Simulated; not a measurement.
# Si10Li10Ga10, PBE: a self-consistent calculation at fixed positions

Program: an electronic-structure code (development build), plane waves with its own PAW datasets. The cell is a slab in vacuum. It was generated, and needn't be a real material.

## Input

Lengths are in Å, energies in eV and positions fractional. Keys for the starting density, mixing and convergence are left out.

```yaml
crystal:
  lattice:
    - [4.408088, 0.0, 0.0]
    - [2.187677, -3.828324, 0.0]
    - [0.0, 0.0, 43.155283]
  atoms:
    - { symbol: Si, position: [0.780569, 0.72602, 0.059962] }
    - { symbol: Si, position: [0.089675, 0.071263, 0.148198] }
    - { symbol: Si, position: [0.39607, 0.431372, 0.228985] }
    - { symbol: Si, position: [0.746251, 0.752015, 0.316374] }
    - { symbol: Si, position: [0.057219, 0.096601, 0.397403] }
    - { symbol: Si, position: [0.41546, 0.431921, 0.478606] }
    - { symbol: Si, position: [0.758441, 0.796365, 0.561] }
    - { symbol: Si, position: [0.031423, 0.169788, 0.64623] }
    - { symbol: Si, position: [0.373499, 0.472046, 0.728167] }
    - { symbol: Si, position: [0.687059, 0.812949, 0.810201] }
    - { symbol: Li, position: [0.093582, 0.071473, 0.023056] }
    - { symbol: Li, position: [0.42588, 0.4421, 0.105774] }
    - { symbol: Li, position: [0.770977, 0.739608, 0.1898] }
    - { symbol: Li, position: [0.076943, 0.113009, 0.26972] }
    - { symbol: Li, position: [0.390728, 0.477546, 0.355065] }
    - { symbol: Li, position: [0.697412, 0.810627, 0.433735] }
    - { symbol: Li, position: [0.071751, 0.108503, 0.521301] }
    - { symbol: Li, position: [0.38929, 0.446286, 0.602859] }
    - { symbol: Li, position: [0.725538, 0.791443, 0.689432] }
    - { symbol: Li, position: [0.025613, 0.123517, 0.771244] }
    - { symbol: Ga, position: [0.392639, 0.446737, 0.045364] }
    - { symbol: Ga, position: [0.786351, 0.771149, 0.126937] }
    - { symbol: Ga, position: [0.055724, 0.119852, 0.205176] }
    - { symbol: Ga, position: [0.429855, 0.414884, 0.292147] }
    - { symbol: Ga, position: [0.754009, 0.745468, 0.373544] }
    - { symbol: Ga, position: [0.064624, 0.120688, 0.46299] }
    - { symbol: Ga, position: [0.376259, 0.486278, 0.538395] }
    - { symbol: Ga, position: [0.717472, 0.823209, 0.623228] }
    - { symbol: Ga, position: [0.059337, 0.173974, 0.708403] }
    - { symbol: Ga, position: [0.385602, 0.444289, 0.789041] }
kpoints:
  mp_grid: { grid: [5, 5, 1], shift: [0.5, 0.5, 0.0] }
magnetization:
  spin_polarized: false
scf:
  occupations: { method: fermi_dirac }
  lower_state_search: "off"
hamiltonian:
  pseudopotentials: { kind: paw }
  xc: pbe
basis:
  ecutwfc: 420
```

## Result

- Free energy: -46234.9064 eV per cell, -1541.1635 eV per atom (its zero depends on the PAW datasets)
- Energy extrapolated to zero smearing: -46234.7978 eV per cell
- Valence electrons: 200
- k-points at the start of the run: 13
- Spin: not polarised

Electrons near each atom are the smooth valence density's integral over a sphere (radii in Å: Si 1.40, Li 1.40, Ga 1.40). The spheres may overlap, only waves up to 11 Å⁻¹ are summed, and the values aren't ionic charges.

| Atom | Electrons |
|---|---|
| Si 1 | 3.04 |
| Si 2 | 3.10 |
| Si 3 | 2.96 |
| Si 4 | 3.04 |
| Si 5 | 2.97 |
| Si 6 | 3.08 |
| Si 7 | 3.02 |
| Si 8 | 2.98 |
| Si 9 | 3.03 |
| Si 10 | 2.88 |
| Li 11 | 2.49 |
| Li 12 | 2.62 |
| Li 13 | 2.67 |
| Li 14 | 2.54 |
| Li 15 | 2.67 |
| Li 16 | 2.57 |
| Li 17 | 2.68 |
| Li 18 | 2.57 |
| Li 19 | 2.62 |
| Li 20 | 2.67 |
| Ga 21 | 12.04 |
| Ga 22 | 11.96 |
| Ga 23 | 12.05 |
| Ga 24 | 11.94 |
| Ga 25 | 12.07 |
| Ga 26 | 11.99 |
| Ga 27 | 12.02 |
| Ga 28 | 11.95 |
| Ga 29 | 12.03 |
| Ga 30 | 11.97 |

Long-wave Fourier components of the smooth valence density, as its integral over the cell times exp(-iG·r), in electrons:

| h k l | d, Å | Re | Im |
|---|---|---|---|
| 0 0 1 | 43.155 | -33.9 | -19.4 |
| 0 0 2 | 21.578 | -17.2 | -30.2 |
| 0 0 3 | 14.385 | -2.80 | -27.7 |
| 0 0 4 | 10.789 | 9.69 | -15.9 |
| 0 0 5 | 8.631 | 4.80 | -0.55 |
| 0 0 6 | 7.192 | 2.81 | -1.60 |
| 0 0 7 | 6.165 | -12.0 | -8.31 |
| 0 0 8 | 5.394 | -5.93 | -12.0 |
| 0 0 9 | 4.795 | -6.38 | -16.8 |
| 0 0 10 | 4.316 | 11.2 | -12.8 |
| 0 0 11 | 3.923 | 13.2 | -5.81 |
| 0 1 0 | 3.828 | -11.5 | -5.45 |
| 1 0 0 | 3.827 | -1.15 | -4.80 |
| 0 1 1 | 3.813 | -0.46 | -1.65 |

This state isn't known to be the ground state.
